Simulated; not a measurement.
# CrBa7F16, r2SCAN: a self-consistent calculation at fixed positions

Program: an electronic-structure code (development build), plane waves with its own PAW datasets. The cell is a crystal's, with a point defect. It was generated, and needn't be a real material.

## Input

Lengths are in Å, energies in eV and positions fractional. Keys for the starting density, mixing and convergence are left out.

```yaml
crystal:
  lattice:
    - [0.0, 6.27006063, 6.27006063]
    - [6.27006063, 0.0, 6.27006063]
    - [6.27006063, 6.27006063, 0.0]
  atoms:
    - { symbol: Cr, position: [0.0, 0.0, 0.0], spin: 4.0 }
    - { symbol: Ba, position: [0.0, 0.0, 0.5] }
    - { symbol: Ba, position: [0.0, 0.5, 0.0] }
    - { symbol: Ba, position: [0.0, 0.5, 0.5] }
    - { symbol: Ba, position: [0.5, 0.0, 0.0] }
    - { symbol: Ba, position: [0.5, 0.0, 0.5] }
    - { symbol: Ba, position: [0.5, 0.5, 0.0] }
    - { symbol: Ba, position: [0.5, 0.5, 0.5] }
    - { symbol: F, position: [0.125, 0.125, 0.125] }
    - { symbol: F, position: [0.125, 0.125, 0.625] }
    - { symbol: F, position: [0.125, 0.625, 0.125] }
    - { symbol: F, position: [0.125, 0.625, 0.625] }
    - { symbol: F, position: [0.625, 0.125, 0.125] }
    - { symbol: F, position: [0.625, 0.125, 0.625] }
    - { symbol: F, position: [0.625, 0.625, 0.125] }
    - { symbol: F, position: [0.625, 0.625, 0.625] }
    - { symbol: F, position: [0.375, 0.375, 0.375] }
    - { symbol: F, position: [0.375, 0.375, 0.875] }
    - { symbol: F, position: [0.375, 0.875, 0.375] }
    - { symbol: F, position: [0.375, 0.875, 0.875] }
    - { symbol: F, position: [0.875, 0.375, 0.375] }
    - { symbol: F, position: [0.875, 0.375, 0.875] }
    - { symbol: F, position: [0.875, 0.875, 0.375] }
    - { symbol: F, position: [0.875, 0.875, 0.875] }
kpoints:
  mp_grid: { grid: [3, 3, 3], shift: [0.0, 0.0, 0.0] }
magnetization:
  spin_polarized: true
scf:
  occupations: { method: gaussian, width: 0.0115 }
hamiltonian:
  pseudopotentials: { kind: paw }
  xc: r2scan
basis:
  ecutwfc: 500
```

## Result

- Free energy: -58136.0108 eV per cell, -2422.3338 eV per atom (its zero depends on the PAW datasets)
- Energy extrapolated to zero smearing: -58136.0108 eV per cell
- Valence electrons: 196
- k-points at the start of the run: 14 (the crystal's symmetry wasn't imposed)
- Spin: collinear
- Total spin moment of the cell: about 4.0 μB

Electrons near each atom are the smooth valence density's integral over a sphere (radii in Å: Cr 1.40, Ba 1.40, F 0.96). The spheres may overlap, only waves up to 11 Å⁻¹ are summed, and the values aren't ionic charges. The spin moments are the program's own, from other spheres that don't overlap.

| Atom | Electrons | Spin moment, μB |
|---|---|---|
| Cr 1 | 12.18 | 3.75 |
| Ba 2 | 7.33 | 0.00 |
| Ba 3 | 7.33 | 0.00 |
| Ba 4 | 7.33 | 0.00 |
| Ba 5 | 7.33 | 0.00 |
| Ba 6 | 7.33 | 0.00 |
| Ba 7 | 7.33 | 0.00 |
| Ba 8 | 7.33 | 0.00 |
| F 9 | 6.70 | 0.00 |
| F 10 | 6.70 | 0.00 |
| F 11 | 6.69 | -0.02 |
| F 12 | 6.73 | 0.00 |
| F 13 | 6.70 | 0.00 |
| F 14 | 6.73 | 0.00 |
| F 15 | 6.73 | 0.00 |
| F 16 | 6.73 | 0.00 |
| F 17 | 6.73 | 0.00 |
| F 18 | 6.73 | 0.00 |
| F 19 | 6.73 | 0.00 |
| F 20 | 6.70 | 0.00 |
| F 21 | 6.73 | 0.00 |
| F 22 | 6.69 | -0.02 |
| F 23 | 6.70 | 0.00 |
| F 24 | 6.70 | 0.00 |

Long-wave Fourier components of the smooth valence density, as its integral over the cell times exp(-iG·r), in electrons:

| h k l | d, Å | Re | Im |
|---|---|---|---|
| 0 0 1 | 7.240 | 4.58 | 0.00 |
| 0 1 0 | 7.240 | 4.66 | 0.00 |
| 1 0 0 | 7.240 | 4.58 | 0.00 |
| 1 1 1 | 7.240 | 4.58 | 0.00 |
| 0 1 1 | 6.270 | 4.79 | 0.00 |
| 1 0 1 | 6.270 | 4.79 | 0.00 |
| 1 1 0 | 6.270 | 4.79 | 0.00 |
| 0 1 -1 | 4.434 | 5.25 | 0.00 |
| 1 0 -1 | 4.434 | 5.13 | 0.00 |
| 1 1 2 | 4.434 | 5.13 | 0.00 |
| 1 2 1 | 4.434 | 5.25 | 0.00 |
| 1 -1 0 | 4.434 | 5.25 | 0.00 |
| 2 1 1 | 4.434 | 5.13 | 0.00 |
| 0 1 2 | 3.781 | 5.42 | 0.00 |

This state isn't known to be the ground state.
